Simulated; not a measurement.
# RhIrO2, HSE06: a self-consistent calculation at fixed positions

Program: an electronic-structure code (development build), plane waves with its own PAW datasets. The cell is a known structure type with other elements put in, at an estimated volume. It was generated, and needn't be a real material.

## Input

Lengths are in Å, energies in eV and positions fractional. Keys for the starting density, mixing and convergence are left out.

```yaml
crystal:
  lattice:
    - [3.103674, 0.0, 0.0]
    - [-1.551837, 2.687862, 0.0]
    - [0.0, -1.791905, 5.775024]
  atoms:
    - { symbol: Rh, position: [0.5, 0.0, 0.5] }
    - { symbol: Ir, position: [0.0, 0.0, 0.0] }
    - { symbol: O, position: [0.111, 0.222, 0.333] }
    - { symbol: O, position: [0.889, 0.778, 0.667] }
kpoints:
  mp_grid: { grid: [4, 5, 2], shift: [0, 0, 0] }
magnetization:
  spin_polarized: false
scf:
  occupations: { method: fermi_dirac }
hamiltonian:
  pseudopotentials: { kind: paw }
  xc: hse06
basis:
  ecutwfc: 420
```

## Result

The hybrid ran on the mesh above. Its free energy and density were then corrected to a 7×7×3 mesh, by adding the change that a PBE run showed between the two meshes.

- Free energy: -19472.5955 eV per cell, -4868.1489 eV per atom (its zero depends on the PAW datasets)
- Valence electrons: 46
- k-points at the start of the run: 22
- Spin: not polarised

Electrons near each atom are the smooth valence density's integral over a sphere (radii in Å: Rh 1.40, Ir 1.40, O 0.95). The spheres may overlap, only waves up to 11 Å⁻¹ are summed, and the values aren't ionic charges.

| Atom | Electrons |
|---|---|
| Rh 1 | 16.73 |
| Ir 2 | 16.01 |
| O 3 | 5.83 |
| O 4 | 5.83 |

Long-wave Fourier components of the smooth valence density, as its integral over the cell times exp(-iG·r), in electrons:

| h k l | d, Å | Re | Im |
|---|---|---|---|
| 0 0 1 | 5.775 | -5.70 | 0.00 |
| 0 0 2 | 2.888 | 15.5 | 0.00 |
| 0 1 -1 | 2.656 | 5.25 | 0.00 |
| 1 0 0 | 2.656 | 5.24 | 0.00 |
| 1 -1 0 | 2.656 | 5.26 | 0.00 |
| 0 1 0 | 2.567 | 18.9 | 0.00 |
| 1 0 -1 | 2.567 | 18.8 | 0.00 |
| 1 -1 1 | 2.567 | 18.9 | 0.00 |
| 0 1 -2 | 2.284 | 8.54 | 0.00 |
| 1 0 1 | 2.284 | 8.53 | 0.00 |
| 1 -1 -1 | 2.284 | 8.55 | 0.00 |
| 0 1 1 | 2.124 | -7.03 | 0.00 |
| 1 0 -2 | 2.124 | -7.04 | 0.00 |
| 1 -1 2 | 2.124 | -7.03 | 0.00 |

This state isn't known to be the ground state.
